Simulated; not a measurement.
# Gd2S4Rb2, PBE: a self-consistent calculation at fixed positions

Program: an electronic-structure code (development build), plane waves with its own PAW datasets. The cell matches entry 4030796 of the Crystallography Open Database, at 1.013 times its volume per atom.

## Input

Lengths are in Å, energies in eV and positions fractional. Keys for the starting density, mixing and convergence are left out.

```yaml
crystal:
  lattice:
    - [2.06413036, 1.1917214, 7.66724488]
    - [-4.12826073, 2.38344279, 15.33448976]
    - [0.0, -2.38345284, 7.66724488]
  atoms:
    - { symbol: Gd, position: [0.5, 0.25, 0.5], spin: 7.0 }
    - { symbol: Gd, position: [0.5, 0.75, 0.5], spin: -7.0 }
    - { symbol: S, position: [0.232, 0.116, 0.232] }
    - { symbol: S, position: [0.232, 0.616, 0.232] }
    - { symbol: S, position: [0.768, 0.384, 0.768] }
    - { symbol: S, position: [0.768, 0.884, 0.768] }
    - { symbol: Rb, position: [0.0, 0.0, 0.0] }
    - { symbol: Rb, position: [0.0, 0.5, 0.0] }
kpoints:
  mp_grid: { grid: [5, 3, 5], shift: [0.0, 0.5, 0.0] }
magnetization:
  spin_polarized: true
scf:
  occupations: { method: fermi_dirac }
hamiltonian:
  pseudopotentials: { kind: paw }
  xc: pbe
basis:
  ecutwfc: 420
```

## Result

- Free energy: -28822.3297 eV per cell, -3602.7912 eV per atom (its zero depends on the PAW datasets)
- Energy extrapolated to zero smearing: -28822.3296 eV per cell
- Valence electrons: 78
- k-points at the start of the run: 24
- Spin: collinear
- Total spin moment of the cell: about 0.0 μB

Electrons near each atom are the smooth valence density's integral over a sphere (radii in Å: Gd 1.40, S 1.32, Rb 1.40). The spheres may overlap, only waves up to 11 Å⁻¹ are summed, and the values aren't ionic charges. The spin moments are the program's own, from other spheres that don't overlap.

| Atom | Electrons | Spin moment, μB |
|---|---|---|
| Gd 1 | 15.63 | 6.90 |
| Gd 2 | 15.63 | -6.90 |
| S 3 | 5.37 | 0.00 |
| S 4 | 5.37 | 0.00 |
| S 5 | 5.37 | 0.00 |
| S 6 | 5.37 | 0.00 |
| Rb 7 | 7.48 | 0.00 |
| Rb 8 | 7.48 | 0.00 |

Long-wave Fourier components of the smooth valence density, as its integral over the cell times exp(-iG·r), in electrons:

| h k l | d, Å | Re | Im |
|---|---|---|---|
| 1 2 1 | 7.667 | -24.0 | 0.00 |
| 2 4 2 | 3.834 | 23.7 | 0.00 |
| 0 2 0 | 3.533 | -11.8 | 0.00 |
| 0 0 1 | 3.533 | -11.8 | 0.00 |
| 1 0 0 | 3.533 | -11.8 | 0.00 |
| 1 0 1 | 3.414 | 19.8 | 0.00 |
| 0 2 1 | 3.414 | 19.8 | 0.00 |
| 1 2 0 | 3.414 | 19.8 | 0.00 |
| 1 4 1 | 3.036 | 39.4 | 0.00 |
| 1 2 2 | 3.036 | 39.4 | 0.00 |
| 2 2 1 | 3.036 | 39.4 | 0.00 |
| 2 2 2 | 2.823 | -6.90 | 0.00 |
| 1 4 2 | 2.823 | -6.90 | 0.00 |
| 2 4 1 | 2.823 | -6.90 | 0.00 |

This state isn't known to be the ground state.
